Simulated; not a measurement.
# Sn4Ti4Pt4, PBE: a self-consistent calculation at fixed positions

Program: an electronic-structure code (development build), plane waves with its own PAW datasets. The cell is strained, with displaced atoms. It was generated, and needn't be a real material.

## Input

Lengths are in Å, energies in eV and positions fractional. Keys for the starting density, mixing and convergence are left out.

```yaml
crystal:
  lattice:
    - [-6.102388, 0.000653, 0.00258]
    - [-0.00258, 0.039971, 5.98273]
    - [3.049251, 6.065376, 3.030046]
  atoms:
    - { symbol: Sn, position: [0.701942, 0.232665, 0.496351] }
    - { symbol: Sn, position: [0.157584, 0.770294, 0.469937] }
    - { symbol: Sn, position: [0.932622, 0.504534, 0.952424] }
    - { symbol: Sn, position: [0.468524, 0.966477, 0.003442] }
    - { symbol: Ti, position: [0.98913, 0.996432, 0.990407] }
    - { symbol: Ti, position: [0.515381, 0.469611, 0.977204] }
    - { symbol: Ti, position: [0.7346, 0.805011, 0.467129] }
    - { symbol: Ti, position: [0.234897, 0.255043, 0.474463] }
    - { symbol: Pt, position: [0.871282, 0.11993, 0.19831] }
    - { symbol: Pt, position: [0.3729, 0.590424, 0.240962] }
    - { symbol: Pt, position: [0.589673, 0.858242, 0.748694] }
    - { symbol: Pt, position: [0.109272, 0.331275, 0.765844] }
kpoints:
  mp_grid: { grid: [4, 4, 3], shift: [0.0, 0.5, 0.0] }
magnetization:
  spin_polarized: false
scf:
  occupations: { method: fermi_dirac }
  lower_state_search: "off"
hamiltonian:
  pseudopotentials: { kind: paw }
  xc: pbe
basis:
  ecutwfc: 420
```

## Result

- Free energy: -84190.8082 eV per cell, -7015.9007 eV per atom (its zero depends on the PAW datasets)
- Energy extrapolated to zero smearing: -84190.7925 eV per cell
- Valence electrons: 176
- k-points at the start of the run: 24
- Spin: not polarised

Electrons near each atom are the smooth valence density's integral over a sphere (radii in Å: Sn 1.40, Ti 1.40, Pt 1.40). The spheres may overlap, only waves up to 11 Å⁻¹ are summed, and the values aren't ionic charges.

| Atom | Electrons |
|---|---|
| Sn 1 | 12.71 |
| Sn 2 | 12.78 |
| Sn 3 | 12.84 |
| Sn 4 | 12.76 |
| Ti 5 | 11.38 |
| Ti 6 | 11.19 |
| Ti 7 | 11.04 |
| Ti 8 | 11.00 |
| Pt 9 | 17.83 |
| Pt 10 | 17.40 |
| Pt 11 | 17.52 |
| Pt 12 | 17.41 |

Long-wave Fourier components of the smooth valence density, as the integral over the cell of the density times exp(-iG·r), in electrons:

| h k l | d, Å | Re | Im |
|---|---|---|---|
| 0 0 1 | 6.045 | 7.32 | -0.15 |
| 1 0 0 | 5.448 | 0.87 | 4.05 |
| 1 0 -1 | 5.447 | 1.87 | 3.34 |
| 0 1 1 | 5.390 | -1.04 | -3.22 |
| 0 1 0 | 5.334 | 6.08 | -3.21 |
| 1 1 0 | 4.274 | 1.29 | -1.68 |
| 1 -1 -1 | 4.270 | -0.85 | 8.13 |
| 1 1 1 | 3.506 | 16.2 | -61.1 |
| 1 -1 -2 | 3.503 | -15.0 | -55.8 |
| 1 1 -1 | 3.474 | -11.7 | 31.3 |
| 1 -1 0 | 3.473 | 1.29 | 39.5 |
| 1 0 1 | 3.363 | -1.14 | 4.10 |
| 0 1 2 | 3.363 | 2.25 | -10.1 |
| 1 0 -2 | 3.363 | -2.18 | 3.35 |

This state isn't known to be the ground state.
